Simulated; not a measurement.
# Si2Ni4, PBE: a self-consistent calculation at fixed positions

Program: an electronic-structure code (development build), plane waves with its own PAW datasets. The cell is a known structure type with other elements put in, at an estimated volume. It was generated, and needn't be a real material.

## Input

Lengths are in Å, energies in eV and positions fractional. Keys for the starting density, mixing and convergence are left out.

```yaml
crystal:
  lattice:
    - [-2.735086, 2.735086, 2.327371]
    - [2.735086, -2.735086, 2.327371]
    - [2.735086, 2.735086, -2.327371]
  atoms:
    - { symbol: Si, position: [0.25, 0.25, 0.0] }
    - { symbol: Si, position: [0.75, 0.75, 0.0] }
    - { symbol: Ni, position: [0.6677, 0.1677, 0.8354] }
    - { symbol: Ni, position: [0.1677, 0.3323, 0.5] }
    - { symbol: Ni, position: [0.3323, 0.8323, 0.1646] }
    - { symbol: Ni, position: [0.8323, 0.6677, 0.5] }
kpoints:
  mp_grid: { grid: [5, 5, 5], shift: [0.0, 0.0, 0.0] }
magnetization:
  spin_polarized: false
scf:
  occupations: { method: fermi_dirac }
  lower_state_search: "off"
hamiltonian:
  pseudopotentials: { kind: paw }
  xc: pbe
basis:
  ecutwfc: 420
```

## Result

- Free energy: -24632.7014 eV per cell, -4105.4502 eV per atom (its zero depends on the PAW datasets)
- Energy extrapolated to zero smearing: -24632.6517 eV per cell
- Valence electrons: 80
- k-points at the start of the run: 18
- Spin: not polarised

Electrons near each atom are the smooth valence density's integral over a sphere (radii in Å: Si 1.40, Ni 1.38). The spheres may overlap, only waves up to 11 Å⁻¹ are summed, and the values aren't ionic charges.

| Atom | Electrons |
|---|---|
| Si 1 | 4.18 |
| Si 2 | 4.18 |
| Ni 3 | 17.92 |
| Ni 4 | 17.92 |
| Ni 5 | 17.92 |
| Ni 6 | 17.92 |

Long-wave Fourier components of the smooth valence density, as its integral over the cell times exp(-iG·r), in electrons:

| h k l | d, Å | Re | Im |
|---|---|---|---|
| 0 0 1 | 3.868 | -11.0 | 0.00 |
| 1 -1 0 | 3.868 | -11.0 | 0.00 |
| 1 -1 1 | 2.735 | -25.0 | 0.00 |
| 1 -1 -1 | 2.735 | -25.0 | 0.00 |
| 1 1 -1 | 2.327 | 46.3 | 0.00 |
| 0 1 1 | 2.166 | 33.3 | 0.00 |
| 0 1 -2 | 2.166 | -33.3 | 0.00 |
| 1 0 1 | 2.166 | -33.3 | 0.00 |
| 1 0 -2 | 2.166 | 33.3 | 0.00 |
| 1 -2 0 | 2.166 | -33.3 | 0.00 |
| 1 -2 1 | 2.166 | 33.3 | 0.00 |
| 2 -1 0 | 2.166 | 33.3 | 0.00 |
| 2 -1 -1 | 2.166 | -33.3 | 0.00 |
| 0 2 -1 | 1.994 | -10.2 | 0.00 |

This state isn't known to be the ground state.
